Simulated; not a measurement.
# Ge4S, HSE06: a self-consistent calculation at fixed positions

Program: an electronic-structure code (development build), plane waves with its own PAW datasets. The cell is a known structure type with other elements put in, then strained and with its atoms displaced. It was generated, and needn't be a real material.

## Input

Lengths are in Å, energies in eV and positions fractional. Keys for the starting density, mixing and convergence are left out.

```yaml
crystal:
  lattice:
    - [-0.117656, 4.068351, -0.128386]
    - [4.224013, -0.117656, 0.073794]
    - [1.963691, 2.131038, -5.157792]
  atoms:
    - { symbol: Ge, position: [0.742746, 0.254888, 0.471686] }
    - { symbol: Ge, position: [0.249437, 0.705836, 0.514538] }
    - { symbol: Ge, position: [0.34453, 0.393052, 0.268316] }
    - { symbol: Ge, position: [0.605543, 0.615878, 0.777166] }
    - { symbol: S, position: [0.002845, 0.014362, 0.005725] }
kpoints:
  mp_grid: { grid: [3, 3, 2], shift: [0, 0, 0] }
magnetization:
  spin_polarized: false
scf:
  occupations: { method: fermi_dirac }
hamiltonian:
  pseudopotentials: { kind: paw }
  xc: hse06
basis:
  ecutwfc: 420
```

## Result

The hybrid ran on the mesh above. Its free energy and density were then corrected to a 5×5×4 mesh, by adding the change that a PBE run showed between the two meshes.

- Free energy: -18082.0060 eV per cell, -3616.4012 eV per atom (its zero depends on the PAW datasets)
- Valence electrons: 62
- k-points at the start of the run: 10
- Spin: not polarised

Electrons near each atom are the smooth valence density's integral over a sphere (radii in Å: Ge 1.40, S 1.32). The spheres may overlap, only waves up to 11 Å⁻¹ are summed, and the values aren't ionic charges.

| Atom | Electrons |
|---|---|
| Ge 1 | 13.16 |
| Ge 2 | 13.18 |
| Ge 3 | 13.42 |
| Ge 4 | 13.04 |
| S 5 | 5.12 |

Long-wave Fourier components of the smooth valence density, as its integral over the cell times exp(-iG·r), in electrons:

| h k l | d, Å | Re | Im |
|---|---|---|---|
| 0 0 1 | 5.121 | -18.5 | -1.30 |
| 0 1 0 | 3.945 | -16.4 | -0.29 |
| 0 1 1 | 3.856 | -10.2 | 2.09 |
| 1 0 1 | 3.853 | -9.30 | -0.17 |
| 1 0 0 | 3.697 | -11.3 | -2.37 |
| 1 -1 0 | 3.008 | 2.55 | 5.61 |
| 1 1 1 | 2.847 | 2.70 | -4.17 |
| 0 1 -1 | 2.696 | 18.5 | 1.54 |
| 1 0 2 | 2.694 | 8.50 | -2.22 |
| 1 -1 1 | 2.674 | 21.8 | -0.81 |
| 0 1 2 | 2.613 | 16.3 | -3.91 |
| 0 0 2 | 2.561 | 1.98 | 6.22 |
| 1 0 -1 | 2.538 | 11.8 | 3.73 |
| 1 -1 -1 | 2.520 | 17.3 | -2.76 |

This state isn't known to be the ground state.
